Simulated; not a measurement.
# Ga2Co4Ge2, r2SCAN with spin-orbit coupling: a self-consistent calculation at fixed positions

Program: an electronic-structure code (development build), plane waves with its own PAW datasets. The cell is a known structure type with other elements put in, at an estimated volume. It was generated, and needn't be a real material.

## Input

Lengths are in Å, energies in eV and positions fractional. Keys for the starting density, mixing and convergence are left out.

```yaml
crystal:
  lattice:
    - [4.664269, 0.0, 0.0]
    - [0.0, 3.755754, 0.0]
    - [0.0, 0.0, 6.372613]
  atoms:
    - { symbol: Ga, position: [0.25, 0.0, 0.882] }
    - { symbol: Ga, position: [0.75, 0.0, 0.118] }
    - { symbol: Co, position: [0.0, 0.5, 0.0] }
    - { symbol: Co, position: [0.5, 0.5, 0.0] }
    - { symbol: Co, position: [0.25, 0.5, 0.685] }
    - { symbol: Co, position: [0.75, 0.5, 0.315] }
    - { symbol: Ge, position: [0.25, 0.0, 0.317] }
    - { symbol: Ge, position: [0.75, 0.0, 0.683] }
kpoints:
  mp_grid: { grid: [4, 5, 3], shift: [0.0, 0.0, 0.5] }
magnetization:
  noncollinear: true
  spin_orbit: true
scf:
  occupations: { method: fermi_dirac }
hamiltonian:
  pseudopotentials: { kind: paw_fr }
  xc: r2scan
basis:
  ecutwfc: 500
```

## Result

- Free energy: -36691.1089 eV per cell, -4586.3886 eV per atom (its zero depends on the PAW datasets)
- Energy extrapolated to zero smearing: -36690.9678 eV per cell
- Valence electrons: 122
- k-points at the start of the run: 18
- Spin: spinor wavefunctions, with every site's spin moment under 0.01 μB

Electrons near each atom are the smooth valence density's integral over a sphere (radii in Å: Ga 1.40, Co 1.39, Ge 1.40). The spheres may overlap, only waves up to 11 Å⁻¹ are summed, and the values aren't ionic charges.

| Atom | Electrons |
|---|---|
| Ga 1 | 12.90 |
| Ga 2 | 12.90 |
| Co 3 | 17.30 |
| Co 4 | 17.30 |
| Co 5 | 16.81 |
| Co 6 | 16.81 |
| Ge 7 | 12.76 |
| Ge 8 | 12.76 |

Long-wave Fourier components of the smooth valence density, as its integral over the cell times exp(-iG·r), in electrons:

| h k l | d, Å | Re | Im |
|---|---|---|---|
| 0 0 1 | 6.373 | 26.2 | 0.00 |
| 1 0 1 | 3.764 | 19.6 | 0.00 |
| 1 0 -1 | 3.764 | -19.6 | 0.00 |
| 0 1 0 | 3.756 | -14.0 | 0.00 |
| 0 1 1 | 3.236 | -10.2 | 0.00 |
| 0 1 -1 | 3.236 | -10.2 | 0.00 |
| 0 0 2 | 3.186 | -3.53 | 0.00 |
| 1 1 1 | 2.659 | -26.5 | 0.00 |
| 1 1 -1 | 2.659 | 26.5 | 0.00 |
| 1 -1 1 | 2.659 | -26.5 | 0.00 |
| 1 -1 -1 | 2.659 | 26.5 | 0.00 |
| 1 0 2 | 2.631 | 13.1 | 0.00 |
| 1 0 -2 | 2.631 | -13.1 | 0.00 |
| 0 1 2 | 2.430 | -16.6 | 0.00 |

This state isn't known to be the ground state.
